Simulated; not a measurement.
# La3Mg3Tl3, PBEsol: a self-consistent calculation at fixed positions

Program: an electronic-structure code (development build), plane waves with its own PAW datasets. The cell is strained, with displaced atoms. It was generated, and needn't be a real material.

## Input

Lengths are in Å, energies in eV and positions fractional. Keys for the starting density, mixing and convergence are left out.

```yaml
crystal:
  lattice:
    - [7.75572, -0.046208, -0.18228]
    - [-3.917878, 6.908762, 0.091877]
    - [-0.111482, 0.000521, 4.788934]
  atoms:
    - { symbol: La, position: [0.420195, 0.009574, 0.026799] }
    - { symbol: La, position: [0.575596, 0.573816, 0.993067] }
    - { symbol: La, position: [0.007211, 0.435081, 0.008583] }
    - { symbol: Mg, position: [0.748298, 0.995468, 0.499408] }
    - { symbol: Mg, position: [0.253584, 0.261327, 0.511223] }
    - { symbol: Mg, position: [0.985922, 0.746141, 0.488825] }
    - { symbol: Tl, position: [0.006705, 0.012482, 0.983278] }
    - { symbol: Tl, position: [0.650352, 0.330204, 0.480887] }
    - { symbol: Tl, position: [0.341555, 0.68545, 0.490547] }
kpoints:
  mp_grid: { grid: [3, 3, 4], shift: [0.0, 0.0, 0.5] }
magnetization:
  spin_polarized: false
scf:
  occupations: { method: fermi_dirac, width: 0.0864 }
  lower_state_search: "off"
hamiltonian:
  pseudopotentials: { kind: paw }
  xc: pbesol
basis:
  ecutwfc: 420
```

## Result

- Free energy: -58110.4293 eV per cell, -6456.7144 eV per atom (its zero depends on the PAW datasets)
- Energy extrapolated to zero smearing: -58110.3947 eV per cell
- Valence electrons: 102
- k-points at the start of the run: 18
- Spin: not polarised

Electrons near each atom are the smooth valence density's integral over a sphere (radii in Å: La 1.40, Mg 1.40, Tl 1.40). The spheres may overlap, only waves up to 11 Å⁻¹ are summed, and the values aren't ionic charges.

| Atom | Electrons |
|---|---|
| La 1 | 8.20 |
| La 2 | 8.18 |
| La 3 | 8.16 |
| Mg 4 | 8.88 |
| Mg 5 | 8.90 |
| Mg 6 | 8.87 |
| Tl 7 | 11.42 |
| Tl 8 | 11.50 |
| Tl 9 | 11.48 |

Long-wave Fourier components of the smooth valence density, as its integral over the cell times exp(-iG·r), in electrons:

| h k l | d, Å | Re | Im |
|---|---|---|---|
| 0 1 0 | 6.885 | 2.42 | -0.20 |
| 1 -1 0 | 6.787 | 3.47 | -0.89 |
| 1 0 0 | 6.720 | 0.53 | -0.59 |
| 0 0 1 | 4.785 | -14.2 | -2.05 |
| 1 -1 -1 | 3.988 | 6.29 | -3.70 |
| 1 0 -1 | 3.975 | 6.35 | -2.78 |
| 1 -2 0 | 3.970 | 11.9 | 8.29 |
| 0 1 -1 | 3.930 | 4.15 | -2.07 |
| 1 1 0 | 3.929 | 10.1 | 5.80 |
| 0 1 1 | 3.929 | 5.04 | -0.73 |
| 2 -1 0 | 3.874 | 12.5 | -3.50 |
| 1 -1 1 | 3.838 | 3.10 | 3.42 |
| 1 0 1 | 3.825 | 7.09 | 0.41 |
| 0 2 0 | 3.443 | 1.77 | -0.09 |

This state isn't known to be the ground state.
